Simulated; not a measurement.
# Ir2Li2In4, a composed functional: a self-consistent calculation at fixed positions

Program: an electronic-structure code (development build), plane waves with its own PAW datasets. The cell is strained, with displaced atoms. It was generated, and needn't be a real material.

## Input

Lengths are in Å, energies in eV and positions fractional. Keys for the starting density, mixing and convergence are left out.

```yaml
crystal:
  lattice:
    - [-3.08364, 6.117455, 3.172009]
    - [3.396115, 0.009726, 3.465033]
    - [3.288416, 3.102403, 0.117425]
  atoms:
    - { symbol: Ir, position: [0.009608, 0.957281, 0.10506] }
    - { symbol: Ir, position: [0.529039, 0.50859, 0.044098] }
    - { symbol: Li, position: [0.240654, 0.702419, 0.610757] }
    - { symbol: Li, position: [0.684621, 0.185067, 0.508211] }
    - { symbol: In, position: [0.157896, 0.420578, 0.166259] }
    - { symbol: In, position: [0.622251, 0.924292, 0.230535] }
    - { symbol: In, position: [0.388166, 0.139834, 0.738827] }
    - { symbol: In, position: [0.874127, 0.626532, 0.67476] }
kpoints:
  mp_grid: { grid: [3, 5, 5], shift: [0.5, 0.5, 0.0] }
magnetization:
  spin_polarized: false
scf:
  occupations: { method: fermi_dirac, width: 0.0926 }
  lower_state_search: "off"
hamiltonian:
  pseudopotentials: { kind: paw }
  xc: { exchange: { rpbe: 0.39, b88: 0.61 }, correlation: pbe }
basis:
  ecutwfc: 420
```

## Result

- Free energy: -46788.1351 eV per cell, -5848.5169 eV per atom (its zero depends on the PAW datasets)
- Energy extrapolated to zero smearing: -46788.0936 eV per cell
- Valence electrons: 92
- k-points at the start of the run: 38
- Spin: not polarised

Electrons near each atom are the smooth valence density's integral over a sphere (radii in Å: Ir 1.40, Li 1.40, In 1.40). The spheres may overlap, only waves up to 11 Å⁻¹ are summed, and the values aren't ionic charges.

| Atom | Electrons |
|---|---|
| Ir 1 | 16.35 |
| Ir 2 | 16.20 |
| Li 3 | 3.38 |
| Li 4 | 3.53 |
| In 5 | 11.69 |
| In 6 | 11.73 |
| In 7 | 11.75 |
| In 8 | 12.18 |

Long-wave Fourier components of the smooth valence density, as its integral over the cell times exp(-iG·r), in electrons:

| h k l | d, Å | Re | Im |
|---|---|---|---|
| 1 0 0 | 7.181 | -3.38 | 0.77 |
| 0 1 0 | 4.068 | -0.69 | 3.43 |
| 0 1 1 | 4.014 | -0.85 | -5.96 |
| 1 1 1 | 3.818 | 22.4 | -11.3 |
| 1 -1 0 | 3.802 | 16.0 | -5.56 |
| 1 0 1 | 3.756 | -0.60 | -7.51 |
| 0 0 1 | 3.651 | 17.9 | -8.90 |
| 2 0 0 | 3.591 | 17.3 | -6.80 |
| 1 1 0 | 3.325 | -6.76 | 9.71 |
| 1 -1 -1 | 3.256 | -5.92 | 12.1 |
| 2 0 1 | 3.078 | -11.5 | -18.1 |
| 2 1 1 | 2.963 | 6.28 | 6.34 |
| 2 -1 0 | 2.927 | 4.03 | -2.29 |
| 1 0 -1 | 2.913 | -2.57 | -1.02 |

This state isn't known to be the ground state.
